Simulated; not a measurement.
# Se8Sc4Cu4, a composed functional: a self-consistent calculation at fixed positions

Program: an electronic-structure code (development build), plane waves with its own PAW datasets. The cell is a known structure type with other elements put in, then strained and with its atoms displaced. It was generated, and needn't be a real material.

## Input

Lengths are in Å, energies in eV and positions fractional. Keys for the starting density, mixing and convergence are left out.

```yaml
crystal:
  lattice:
    - [14.269512, 0.131419, -0.456237]
    - [0.038987, 4.003777, 0.087527]
    - [-0.213873, 0.138309, 6.410522]
  atoms:
    - { symbol: Se, position: [0.454446, 0.224512, 0.753162] }
    - { symbol: Se, position: [0.033119, 0.803652, 0.25939] }
    - { symbol: Se, position: [0.959655, 0.260179, 0.694385] }
    - { symbol: Se, position: [0.536291, 0.761736, 0.233733] }
    - { symbol: Sc, position: [0.141178, 0.208457, 0.475871] }
    - { symbol: Sc, position: [0.361591, 0.710886, 0.002234] }
    - { symbol: Sc, position: [0.651222, 0.276242, 0.012197] }
    - { symbol: Sc, position: [0.866944, 0.764168, 0.498802] }
    - { symbol: Cu, position: [0.460786, 0.310441, 0.381373] }
    - { symbol: Cu, position: [0.064047, 0.68246, 0.909114] }
    - { symbol: Cu, position: [0.955852, 0.294373, 0.098243] }
    - { symbol: Cu, position: [0.568067, 0.719643, 0.595131] }
    - { symbol: Se, position: [0.299779, 0.261255, 0.252796] }
    - { symbol: Se, position: [0.21115, 0.685875, 0.775148] }
    - { symbol: Se, position: [0.789106, 0.263774, 0.271194] }
    - { symbol: Se, position: [0.71025, 0.775077, 0.771397] }
kpoints:
  mp_grid: { grid: [2, 5, 3], shift: [0.5, 0.0, 0.5] }
magnetization:
  spin_polarized: false
scf:
  occupations: { method: fermi_dirac }
  lower_state_search: "off"
hamiltonian:
  pseudopotentials: { kind: paw }
  xc: { exchange: r2scan, correlation: pbesol }
basis:
  ecutwfc: 500
```

## Result

- Free energy: -79011.6822 eV per cell, -4938.2301 eV per atom (its zero depends on the PAW datasets)
- Energy extrapolated to zero smearing: -79011.6744 eV per cell
- Valence electrons: 248
- k-points at the start of the run: 15
- Spin: not polarised

Electrons near each atom are the smooth valence density's integral over a sphere (radii in Å: Se 1.40, Sc 1.40, Cu 1.40). The spheres may overlap, only waves up to 11 Å⁻¹ are summed, and the values aren't ionic charges.

| Atom | Electrons |
|---|---|
| Se 1 | 15.09 |
| Se 2 | 15.29 |
| Se 3 | 15.19 |
| Se 4 | 15.25 |
| Sc 5 | 9.22 |
| Sc 6 | 9.37 |
| Sc 7 | 9.37 |
| Sc 8 | 9.39 |
| Cu 9 | 18.64 |
| Cu 10 | 18.50 |
| Cu 11 | 18.41 |
| Cu 12 | 18.55 |
| Se 13 | 15.17 |
| Se 14 | 15.19 |
| Se 15 | 15.23 |
| Se 16 | 15.21 |

Long-wave Fourier components of the smooth valence density, as its integral over the cell times exp(-iG·r), in electrons:

| h k l | d, Å | Re | Im |
|---|---|---|---|
| 1 0 0 | 14.244 | -0.14 | 1.23 |
| 2 0 0 | 7.122 | 48.7 | -3.62 |
| 0 0 1 | 6.396 | -0.22 | -5.90 |
| 1 0 -1 | 5.984 | 22.7 | -8.01 |
| 1 0 1 | 5.696 | 22.8 | -5.72 |
| 2 0 -1 | 4.923 | -30.2 | 4.56 |
| 3 0 0 | 4.748 | 4.61 | -1.38 |
| 2 0 1 | 4.610 | 19.5 | -11.5 |
| 0 1 0 | 4.000 | -19.3 | -1.54 |
| 3 0 -1 | 3.939 | 49.5 | -12.1 |
| 1 1 0 | 3.873 | -0.50 | 4.47 |
| 1 -1 0 | 3.830 | 1.68 | 7.56 |
| 3 0 1 | 3.697 | 45.4 | -9.88 |
| 4 0 0 | 3.561 | 37.9 | 0.73 |

This state isn't known to be the ground state.
